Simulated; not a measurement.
# Bi6Cl2O8, r2SCAN: a self-consistent calculation at fixed positions

Program: an electronic-structure code (development build), plane waves with its own PAW datasets. The cell matches entry 8101670 of the Crystallography Open Database, at 1.004 times its volume per atom.

## Input

Lengths are in Å, energies in eV and positions fractional. Keys for the starting density, mixing and convergence are left out.

```yaml
crystal:
  lattice:
    - [0.0, 5.656075, 0.0]
    - [5.703947, 0.0, 0.0]
    - [-2.604783, 2.828038, -9.297151]
  atoms:
    - { symbol: Bi, position: [0.7075, 0.25, 0.0] }
    - { symbol: Bi, position: [0.2925, 0.75, 0.0] }
    - { symbol: Bi, position: [0.35443, 0.0668, 0.70678] }
    - { symbol: Bi, position: [0.06121, 0.4332, 0.29322] }
    - { symbol: Bi, position: [0.64557, 0.9332, 0.29322] }
    - { symbol: Bi, position: [0.93879, 0.5668, 0.70678] }
    - { symbol: Cl, position: [0.5, 0.5, 0.5] }
    - { symbol: Cl, position: [0.0, 0.0, 0.5] }
    - { symbol: O, position: [0.1312, 0.3926, 0.8138] }
    - { symbol: O, position: [0.945, 0.1074, 0.1862] }
    - { symbol: O, position: [0.8688, 0.6074, 0.1862] }
    - { symbol: O, position: [0.055, 0.8926, 0.8138] }
    - { symbol: O, position: [0.6314, 0.5206, 0.8698] }
    - { symbol: O, position: [0.5012, 0.9794, 0.1302] }
    - { symbol: O, position: [0.3686, 0.4794, 0.1302] }
    - { symbol: O, position: [0.4988, 0.0206, 0.8698] }
kpoints:
  mp_grid: { grid: [4, 4, 2], shift: [0.5, 0.5, 0.0] }
magnetization:
  spin_polarized: false
scf:
  occupations: { method: fermi_dirac, width: 0.0297 }
  lower_state_search: "off"
hamiltonian:
  pseudopotentials: { kind: paw }
  xc: r2scan
basis:
  ecutwfc: 500
```

## Result

- Free energy: -81182.8353 eV per cell, -5073.9272 eV per atom (its zero depends on the PAW datasets)
- Energy extrapolated to zero smearing: -81182.8353 eV per cell
- Valence electrons: 152
- k-points at the start of the run: 16
- Spin: not polarised

Electrons near each atom are the smooth valence density's integral over a sphere (radii in Å: Bi 1.40, Cl 1.28, O 0.95). The spheres may overlap, only waves up to 11 Å⁻¹ are summed, and the values aren't ionic charges.

| Atom | Electrons |
|---|---|
| Bi 1 | 12.62 |
| Bi 2 | 12.62 |
| Bi 3 | 12.84 |
| Bi 4 | 12.84 |
| Bi 5 | 12.84 |
| Bi 6 | 12.84 |
| Cl 7 | 6.20 |
| Cl 8 | 6.20 |
| O 9 | 5.71 |
| O 10 | 5.71 |
| O 11 | 5.71 |
| O 12 | 5.71 |
| O 13 | 5.72 |
| O 14 | 5.72 |
| O 15 | 5.72 |
| O 16 | 5.72 |

Long-wave Fourier components of the smooth valence density, as its integral over the cell times exp(-iG·r), in electrons:

| h k l | d, Å | Re | Im |
|---|---|---|---|
| 0 0 1 | 9.297 | 24.8 | 0.00 |
| 1 0 0 | 5.411 | 0.64 | 0.00 |
| 1 0 1 | 5.411 | 0.64 | 0.00 |
| 0 0 2 | 4.649 | -21.1 | 0.00 |
| 1 0 2 | 4.178 | -25.5 | 0.00 |
| 1 0 -1 | 4.178 | -25.5 | 0.00 |
| 1 1 0 | 4.016 | -13.3 | 0.00 |
| 1 -1 1 | 4.016 | 13.3 | 0.00 |
| 1 1 1 | 3.712 | 24.5 | 0.00 |
| 1 -1 0 | 3.712 | -24.5 | 0.00 |
| 1 1 -1 | 3.662 | 7.11 | 0.00 |
| 1 -1 2 | 3.662 | -7.11 | 0.00 |
| 1 0 3 | 3.107 | -14.8 | 0.00 |
| 1 0 -2 | 3.107 | -14.8 | 0.00 |

This state isn't known to be the ground state.
